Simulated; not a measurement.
# OsRb2Cl6, r2SCAN: a self-consistent calculation at fixed positions

Program: an electronic-structure code (development build), plane waves with its own PAW datasets. The cell is a known structure type with other elements put in, then strained and with its atoms displaced. It was generated, and needn't be a real material.

## Input

Lengths are in Å, energies in eV and positions fractional. Keys for the starting density, mixing and convergence are left out.

```yaml
crystal:
  lattice:
    - [-0.036741, 5.010333, 4.977701]
    - [4.949972, 0.005925, 4.935035]
    - [4.989939, 5.007635, -0.034043]
  atoms:
    - { symbol: Os, position: [0.974538, 0.010588, 0.038437] }
    - { symbol: Rb, position: [0.212288, 0.267336, 0.273322] }
    - { symbol: Rb, position: [0.763739, 0.736245, 0.755807] }
    - { symbol: Cl, position: [0.809311, 0.240858, 0.212873] }
    - { symbol: Cl, position: [0.240701, 0.725246, 0.224687] }
    - { symbol: Cl, position: [0.227633, 0.759624, 0.75255] }
    - { symbol: Cl, position: [0.783516, 0.214006, 0.770553] }
    - { symbol: Cl, position: [0.260112, 0.276727, 0.692377] }
    - { symbol: Cl, position: [0.754184, 0.755177, 0.255041] }
kpoints:
  mp_grid: { grid: [3, 3, 3], shift: [0.0, 0.0, 0.5] }
magnetization:
  spin_polarized: false
scf:
  occupations: { method: methfessel_paxton, width: 0.0836 }
  lower_state_search: "off"
hamiltonian:
  pseudopotentials: { kind: paw }
  xc: r2scan
basis:
  ecutwfc: 500
```

## Result

- Free energy: -24465.2361 eV per cell, -2718.3596 eV per atom (its zero depends on the PAW datasets)
- Energy extrapolated to zero smearing: -24465.2323 eV per cell
- Valence electrons: 76
- k-points at the start of the run: 14
- Spin: not polarised

Electrons near each atom are the smooth valence density's integral over a sphere (radii in Å: Os 1.40, Rb 1.40, Cl 1.28). The spheres may overlap, only waves up to 11 Å⁻¹ are summed, and the values aren't ionic charges.

| Atom | Electrons |
|---|---|
| Os 1 | 14.95 |
| Rb 2 | 7.46 |
| Rb 3 | 7.45 |
| Cl 4 | 6.50 |
| Cl 5 | 6.26 |
| Cl 6 | 6.18 |
| Cl 7 | 6.26 |
| Cl 8 | 6.16 |
| Cl 9 | 6.23 |

Long-wave Fourier components of the smooth valence density, as its integral over the cell times exp(-iG·r), in electrons:

| h k l | d, Å | Re | Im |
|---|---|---|---|
| 1 0 0 | 5.793 | 19.7 | 1.55 |
| 0 0 1 | 5.788 | 13.0 | -3.02 |
| 1 1 1 | 5.736 | 16.3 | -1.41 |
| 0 1 0 | 5.727 | 12.2 | -0.61 |
| 1 0 1 | 5.006 | 10.9 | 1.07 |
| 0 1 1 | 4.988 | 10.2 | -0.76 |
| 1 1 0 | 4.973 | 10.1 | 1.99 |
| 1 0 -1 | 3.549 | 11.7 | 8.52 |
| 1 1 2 | 3.534 | 11.1 | -5.67 |
| 1 -1 0 | 3.532 | 12.0 | 6.82 |
| 2 1 1 | 3.531 | 11.7 | -0.55 |
| 0 1 -1 | 3.525 | 12.2 | 2.45 |
| 1 2 1 | 3.495 | 10.7 | 0.71 |
| 2 0 1 | 3.021 | 7.67 | 0.74 |

This state isn't known to be the ground state.
